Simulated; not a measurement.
# Eu6Ag4, PBE: a self-consistent calculation at fixed positions

Program: an electronic-structure code (development build), plane waves with its own PAW datasets. The cell is disordered. It was generated, and needn't be a real material.

## Input

Lengths are in Å, energies in eV and positions fractional. Keys for the starting density, mixing and convergence are left out.

```yaml
crystal:
  lattice:
    - [7.588948, 1.890387, 1.20083]
    - [-0.527903, 6.947625, -1.278049]
    - [1.183588, 0.874761, 6.882102]
  atoms:
    - { symbol: Eu, position: [0.277058, 0.01561, 0.63766] }
    - { symbol: Eu, position: [0.378618, 0.352265, 0.952276] }
    - { symbol: Eu, position: [0.750654, 0.830461, 0.373413] }
    - { symbol: Eu, position: [0.938241, 0.252988, 0.139664] }
    - { symbol: Ag, position: [0.409683, 0.574089, 0.572603] }
    - { symbol: Ag, position: [0.142747, 0.428491, 0.424419] }
    - { symbol: Ag, position: [0.362385, 0.809916, 0.031387] }
    - { symbol: Ag, position: [0.522879, 0.226832, 0.298364] }
    - { symbol: Eu, position: [0.954807, 0.708661, 0.841417] }
    - { symbol: Eu, position: [0.835117, 0.196482, 0.681367] }
kpoints:
  mp_grid: { grid: [3, 3, 3], shift: [0.0, 0.5, 0.0] }
magnetization:
  spin_polarized: false
scf:
  occupations: { method: fermi_dirac }
  lower_state_search: "off"
hamiltonian:
  pseudopotentials: { kind: paw }
  xc: pbe
basis:
  ecutwfc: 420
```

## Result

- Free energy: -82918.2637 eV per cell, -8291.8264 eV per atom (its zero depends on the PAW datasets)
- Energy extrapolated to zero smearing: -82915.5712 eV per cell
- Valence electrons: 178
- k-points at the start of the run: 14
- Spin: not polarised

Electrons near each atom are the smooth valence density's integral over a sphere (radii in Å: Eu 1.40, Ag 1.40). The spheres may overlap, only waves up to 11 Å⁻¹ are summed, and the values aren't ionic charges.

| Atom | Electrons |
|---|---|
| Eu 1 | 14.73 |
| Eu 2 | 14.72 |
| Eu 3 | 14.69 |
| Eu 4 | 14.71 |
| Ag 5 | 17.99 |
| Ag 6 | 18.00 |
| Ag 7 | 17.84 |
| Ag 8 | 18.00 |
| Eu 9 | 14.68 |
| Eu 10 | 14.74 |

Long-wave Fourier components of the smooth valence density, as its integral over the cell times exp(-iG·r), in electrons:

| h k l | d, Å | Re | Im |
|---|---|---|---|
| 1 0 0 | 7.336 | -10.1 | -21.6 |
| 0 1 0 | 6.967 | -8.45 | -15.7 |
| 0 0 1 | 6.571 | -13.7 | -0.86 |
| 1 0 1 | 6.073 | 13.4 | 6.92 |
| 1 1 0 | 5.540 | 3.46 | 14.2 |
| 0 1 -1 | 5.099 | 22.7 | 4.29 |
| 1 -1 0 | 4.674 | -5.10 | 19.2 |
| 1 1 1 | 4.641 | 17.4 | 8.42 |
| 1 -1 1 | 4.517 | 0.77 | -13.6 |
| 0 1 1 | 4.515 | -8.68 | 6.88 |
| 1 0 -1 | 4.212 | -7.78 | -11.4 |
| 1 1 -1 | 3.920 | -0.55 | -28.4 |
| 2 0 1 | 3.828 | -8.67 | 17.2 |
| 2 0 0 | 3.668 | 5.36 | 47.6 |

This state isn't known to be the ground state.
